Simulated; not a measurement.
# Sn4Hg4La, r2SCAN: a self-consistent calculation at fixed positions

Program: an electronic-structure code (development build), plane waves with its own PAW datasets. The cell is a crystal's, with a point defect. It was generated, and needn't be a real material.

## Input

Lengths are in Å, energies in eV and positions fractional. Keys for the starting density, mixing and convergence are left out.

```yaml
crystal:
  lattice:
    - [4.73463, 0.000601, 0.001982]
    - [0.000601, 4.732809, -0.002338]
    - [0.004666, -0.005504, 11.157768]
  atoms:
    - { symbol: Sn, position: [0.965669, 0.508869, 0.874481] }
    - { symbol: Sn, position: [0.576304, 0.022553, 0.10919] }
    - { symbol: Hg, position: [0.012551, 0.488795, 0.613775] }
    - { symbol: Hg, position: [0.458238, 0.949658, 0.359532] }
    - { symbol: La, position: [0.466114, 0.971687, 0.783178] }
    - { symbol: Sn, position: [0.978649, 0.046854, 0.493448] }
    - { symbol: Sn, position: [0.442812, 0.574848, 0.477971] }
    - { symbol: Hg, position: [0.972616, 0.002151, 0.973694] }
    - { symbol: Hg, position: [0.525923, 0.494313, 0.036186] }
kpoints:
  mp_grid: { grid: [4, 4, 2], shift: [0.5, 0.5, 0.0] }
magnetization:
  spin_polarized: false
scf:
  occupations: { method: fermi_dirac }
  lower_state_search: "off"
hamiltonian:
  pseudopotentials: { kind: paw }
  xc: r2scan
basis:
  ecutwfc: 500
```

## Result

- Free energy: -85725.9036 eV per cell, -9525.1004 eV per atom (its zero depends on the PAW datasets)
- Energy extrapolated to zero smearing: -85725.8498 eV per cell
- Valence electrons: 147
- k-points at the start of the run: 16
- Spin: not polarised

Electrons near each atom are the smooth valence density's integral over a sphere (radii in Å: Sn 1.40, Hg 1.40, La 1.40). The spheres may overlap, only waves up to 11 Å⁻¹ are summed, and the values aren't ionic charges.

| Atom | Electrons |
|---|---|
| Sn 1 | 12.47 |
| Sn 2 | 12.65 |
| Hg 3 | 18.86 |
| Hg 4 | 18.96 |
| La 5 | 8.14 |
| Sn 6 | 12.37 |
| Sn 7 | 12.66 |
| Hg 8 | 19.01 |
| Hg 9 | 18.90 |

Long-wave Fourier components of the smooth valence density, as its integral over the cell times exp(-iG·r), in electrons:

| h k l | d, Å | Re | Im |
|---|---|---|---|
| 0 0 1 | 11.158 | 6.28 | 4.98 |
| 0 0 2 | 5.579 | 48.6 | 5.41 |
| 1 0 0 | 4.735 | -4.63 | 3.45 |
| 0 1 0 | 4.733 | 6.54 | 5.21 |
| 1 0 1 | 4.360 | -3.87 | 52.1 |
| 0 1 -1 | 4.359 | 1.33 | 17.6 |
| 1 0 -1 | 4.357 | -4.13 | -20.3 |
| 0 1 1 | 4.356 | 6.23 | -28.0 |
| 0 0 3 | 3.719 | 11.8 | -7.97 |
| 1 0 2 | 3.611 | 15.2 | 1.65 |
| 0 1 -2 | 3.611 | 3.00 | -21.8 |
| 1 0 -2 | 3.608 | 2.72 | 8.10 |
| 0 1 2 | 3.607 | -14.3 | 18.9 |
| 1 1 0 | 3.348 | -0.62 | -7.33 |

This state isn't known to be the ground state.
